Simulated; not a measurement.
# Ga3LaPd, a composed functional: a self-consistent calculation at fixed positions

Program: an electronic-structure code (development build), plane waves with its own PAW datasets. The cell is a crystal's, with a point defect. It was generated, and needn't be a real material.

## Input

Lengths are in Å, energies in eV and positions fractional. Keys for the starting density, mixing and convergence are left out.

```yaml
crystal:
  lattice:
    - [5.439233, 0.00869, 0.014673]
    - [-2.712091, 4.835376, 0.033092]
    - [0.011525, 0.036667, 4.27221]
  atoms:
    - { symbol: Ga, position: [0.46466, 0.972324, 0.551783] }
    - { symbol: Ga, position: [0.50604, 0.497608, 0.498798] }
    - { symbol: Ga, position: [0.980298, 0.49935, 0.518193] }
    - { symbol: La, position: [0.979089, 0.986248, 0.000525] }
    - { symbol: Pd, position: [0.678589, 0.351219, 0.995748] }
kpoints:
  mp_grid: { grid: [3, 2, 3], shift: [0, 0, 0] }
magnetization:
  spin_polarized: false
scf:
  occupations: { method: fermi_dirac, width: 0.1406 }
hamiltonian:
  pseudopotentials: { kind: paw }
  xc: { exchange: pbe, correlation: pbe, exx: { coeff: 0.436 } }
basis:
  ecutwfc: 420
```

## Result

The hybrid ran on the mesh above. Its free energy and density were then corrected to a 4×4×4 mesh, by adding the change that a PBE run showed between the two meshes.

- Free energy: -24587.5780 eV per cell, -4917.5156 eV per atom (its zero depends on the PAW datasets)
- Valence electrons: 68
- k-points at the start of the run: 10
- Spin: not polarised

Electrons near each atom are the smooth valence density's integral over a sphere (radii in Å: Ga 1.40, La 1.40, Pd 1.40). The spheres may overlap, only waves up to 11 Å⁻¹ are summed, and the values aren't ionic charges.

| Atom | Electrons |
|---|---|
| Ga 1 | 11.93 |
| Ga 2 | 12.02 |
| Ga 3 | 12.06 |
| La 4 | 8.02 |
| Pd 5 | 17.58 |

Long-wave Fourier components of the smooth valence density, as its integral over the cell times exp(-iG·r), in electrons:

| h k l | d, Å | Re | Im |
|---|---|---|---|
| 0 1 0 | 4.839 | -13.3 | -9.85 |
| 1 0 0 | 4.748 | -10.5 | 13.8 |
| 1 -1 0 | 4.735 | -11.1 | -15.4 |
| 0 0 1 | 4.272 | -10.5 | 4.91 |
| 0 1 1 | 3.230 | 6.75 | -9.16 |
| 1 0 1 | 3.196 | 7.98 | 10.1 |
| 1 -1 -1 | 3.178 | 6.68 | -4.28 |
| 0 1 -1 | 3.176 | 7.08 | -12.6 |
| 1 -1 1 | 3.166 | 7.81 | -12.8 |
| 1 0 -1 | 3.155 | 7.38 | 13.9 |
| 1 1 0 | 2.779 | 6.11 | -5.98 |
| 1 -2 0 | 2.771 | 5.47 | 4.17 |
| 2 -1 0 | 2.720 | 5.30 | 1.16 |
| 0 2 0 | 2.420 | 23.0 | 12.5 |

This state isn't known to be the ground state.
